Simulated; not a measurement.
# Bi2TeSe2, PBE: a self-consistent calculation at fixed positions

Program: an electronic-structure code (development build), plane waves with its own PAW datasets. The cell is a crystal's, with a point defect. It was generated, and needn't be a real material.

## Input

Lengths are in Å, energies in eV and positions fractional. Keys for the starting density, mixing and convergence are left out.

```yaml
crystal:
  lattice:
    - [4.254362, 0.016589, -0.013017]
    - [-2.112814, 3.675525, -0.007477]
    - [-2.152615, 1.182151, 9.88922]
  atoms:
    - { symbol: Bi, position: [0.460246, 0.638229, 0.220397] }
    - { symbol: Te, position: [0.546453, 0.386641, 0.804679] }
    - { symbol: Se, position: [0.232239, 0.780885, 0.660659] }
    - { symbol: Se, position: [0.922367, 0.242599, 0.366557] }
    - { symbol: Bi, position: [0.052449, 0.968493, 0.003097] }
kpoints:
  mp_grid: { grid: [5, 5, 2], shift: [0.0, 0.0, 0.5] }
magnetization:
  spin_polarized: false
scf:
  occupations: { method: fermi_dirac }
  lower_state_search: "off"
hamiltonian:
  pseudopotentials: { kind: paw }
  xc: pbe
basis:
  ecutwfc: 420
```

## Result

- Free energy: -42710.7688 eV per cell, -8542.1538 eV per atom (its zero depends on the PAW datasets)
- Energy extrapolated to zero smearing: -42710.7532 eV per cell
- Valence electrons: 78
- k-points at the start of the run: 25
- Spin: not polarised

Electrons near each atom are the smooth valence density's integral over a sphere (radii in Å: Bi 1.40, Te 1.40, Se 1.40). The spheres may overlap, only waves up to 11 Å⁻¹ are summed, and the values aren't ionic charges.

| Atom | Electrons |
|---|---|
| Bi 1 | 12.78 |
| Te 2 | 13.98 |
| Se 3 | 14.88 |
| Se 4 | 14.94 |
| Bi 5 | 12.89 |

Long-wave Fourier components of the smooth valence density, as its integral over the cell times exp(-iG·r), in electrons:

| h k l | d, Å | Re | Im |
|---|---|---|---|
| 0 0 1 | 9.887 | 3.15 | 1.77 |
| 0 0 2 | 4.944 | -16.2 | 4.74 |
| 1 0 0 | 3.664 | 1.62 | -8.61 |
| 0 1 0 | 3.659 | -2.07 | 1.75 |
| 1 -1 -1 | 3.645 | -7.49 | -6.91 |
| 1 0 -1 | 3.595 | -13.2 | 7.92 |
| 0 1 1 | 3.569 | -1.75 | 2.21 |
| 1 -1 0 | 3.563 | 1.08 | 1.88 |
| 0 1 -1 | 3.309 | 8.82 | 2.78 |
| 1 0 1 | 3.296 | 4.74 | -7.29 |
| 0 0 3 | 3.296 | 16.2 | -3.77 |
| 1 -1 -2 | 3.292 | 10.4 | -11.4 |
| 1 0 -2 | 3.150 | 38.7 | -4.23 |
| 1 -1 1 | 3.120 | 43.4 | -14.7 |

This state isn't known to be the ground state.
